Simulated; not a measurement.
# Cl4Be2, r2SCAN: a self-consistent calculation at fixed positions

Program: an electronic-structure code (development build), plane waves with its own PAW datasets. The cell is strained, with displaced atoms. It was generated, and needn't be a real material.

## Input

Lengths are in Å, energies in eV and positions fractional. Keys for the starting density, mixing and convergence are left out.

```yaml
crystal:
  lattice:
    - [0.013819, 0.004349, 5.2093]
    - [5.267026, 0.014183, 0.013972]
    - [2.639763, 4.877083, -2.593584]
  atoms:
    - { symbol: Cl, position: [0.115637, 0.09789, 0.225411] }
    - { symbol: Cl, position: [0.88353, 0.899806, 0.774586] }
    - { symbol: Cl, position: [0.379786, 0.316792, 0.776655] }
    - { symbol: Cl, position: [0.613806, 0.686562, 0.216162] }
    - { symbol: Be, position: [0.241872, 0.992958, 0.006511] }
    - { symbol: Be, position: [0.746373, 0.994736, 0.999995] }
kpoints:
  mp_grid: { grid: [4, 4, 4], shift: [0.5, 0.0, 0.5] }
magnetization:
  spin_polarized: false
scf:
  occupations: { method: fermi_dirac }
  lower_state_search: "off"
hamiltonian:
  pseudopotentials: { kind: paw }
  xc: r2scan
basis:
  ecutwfc: 500
```

## Result

- Free energy: -4530.5250 eV per cell, -755.0875 eV per atom (its zero depends on the PAW datasets)
- Energy extrapolated to zero smearing: -4530.5250 eV per cell
- Valence electrons: 32
- k-points at the start of the run: 32
- Spin: not polarised

Electrons near each atom are the smooth valence density's integral over a sphere (radii in Å: Cl 1.28, Be 1.31). The spheres may overlap, only waves up to 11 Å⁻¹ are summed, and the values aren't ionic charges.

| Atom | Electrons |
|---|---|
| Cl 1 | 6.33 |
| Cl 2 | 6.33 |
| Cl 3 | 6.33 |
| Cl 4 | 6.36 |
| Be 5 | 2.65 |
| Be 6 | 2.65 |

Long-wave Fourier components of the smooth valence density, as the integral over the cell of the density times exp(-iG·r), in electrons:

| h k l | d, Å | Re | Im |
|---|---|---|---|
| 0 0 1 | 4.872 | 5.98 | 0.03 |
| 0 1 1 | 4.644 | 6.04 | 0.10 |
| 0 1 0 | 4.623 | 6.44 | 0.17 |
| 1 0 0 | 4.597 | 0.06 | -0.14 |
| 1 0 -1 | 4.591 | -0.21 | 0.05 |
| 1 1 0 | 3.714 | -0.90 | 0.00 |
| 1 -1 -1 | 3.694 | 0.27 | -0.03 |
| 1 1 1 | 2.961 | -13.2 | -0.27 |
| 1 -1 -2 | 2.947 | -13.0 | 0.14 |
| 1 1 -1 | 2.946 | 12.8 | -0.02 |
| 1 -1 0 | 2.940 | 13.0 | 0.15 |
| 0 1 2 | 2.771 | -0.85 | 0.10 |
| 1 0 1 | 2.758 | -0.16 | 0.13 |
| 0 1 -1 | 2.758 | -1.02 | 0.30 |

This state isn't known to be the ground state.
